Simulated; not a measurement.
# Si2Ca2, r2SCAN: a self-consistent calculation at fixed positions

Program: an electronic-structure code (development build), plane waves with its own PAW datasets. The cell is disordered. It was generated, and needn't be a real material.

## Input

Lengths are in Å, energies in eV and positions fractional. Keys for the starting density, mixing and convergence are left out.

```yaml
crystal:
  lattice:
    - [5.282034, -0.804508, -0.100736]
    - [0.503307, 4.209691, 0.44561]
    - [-0.069792, 0.475721, 4.792698]
  atoms:
    - { symbol: Si, position: [0.656874, 0.655365, 0.059542] }
    - { symbol: Si, position: [0.314202, 0.374056, 0.808841] }
    - { symbol: Ca, position: [0.169622, 0.81486, 0.255041] }
    - { symbol: Ca, position: [0.801416, 0.213862, 0.612698] }
kpoints:
  mp_grid: { grid: [4, 4, 4], shift: [0.0, 0.0, 0.0] }
magnetization:
  spin_polarized: false
scf:
  occupations: { method: fermi_dirac, width: 0.0136 }
  lower_state_search: "off"
hamiltonian:
  pseudopotentials: { kind: paw }
  xc: r2scan
basis:
  ecutwfc: 500
```

## Result

- Free energy: -4921.4680 eV per cell, -1230.3670 eV per atom (its zero depends on the PAW datasets)
- Energy extrapolated to zero smearing: -4921.4667 eV per cell
- Valence electrons: 28
- k-points at the start of the run: 36
- Spin: not polarised

Electrons near each atom are the smooth valence density's integral over a sphere (radii in Å: Si 1.40, Ca 1.40). The spheres may overlap, only waves up to 11 Å⁻¹ are summed, and the values aren't ionic charges.

| Atom | Electrons |
|---|---|
| Si 1 | 3.10 |
| Si 2 | 3.10 |
| Ca 3 | 8.45 |
| Ca 4 | 8.45 |

Long-wave Fourier components of the smooth valence density, as its integral over the cell times exp(-iG·r), in electrons:

| h k l | d, Å | Re | Im |
|---|---|---|---|
| 1 0 0 | 5.336 | 3.72 | 0.34 |
| 0 0 1 | 4.715 | -2.62 | -1.17 |
| 0 1 0 | 4.176 | 1.53 | -0.13 |
| 1 0 -1 | 3.610 | 5.01 | -1.69 |
| 0 1 1 | 3.489 | 9.04 | 3.05 |
| 1 0 1 | 3.462 | -9.98 | -5.54 |
| 1 -1 0 | 3.329 | -6.14 | -1.12 |
| 1 1 0 | 3.249 | 10.7 | 0.01 |
| 1 -1 -1 | 2.992 | 11.7 | -2.78 |
| 0 1 -1 | 2.857 | -10.6 | 5.89 |
| 1 1 1 | 2.853 | -4.94 | -2.17 |
| 2 0 0 | 2.668 | -7.52 | -1.38 |
| 1 1 -1 | 2.528 | -4.25 | 1.87 |
| 1 -1 1 | 2.510 | -1.79 | -1.22 |

This state isn't known to be the ground state.
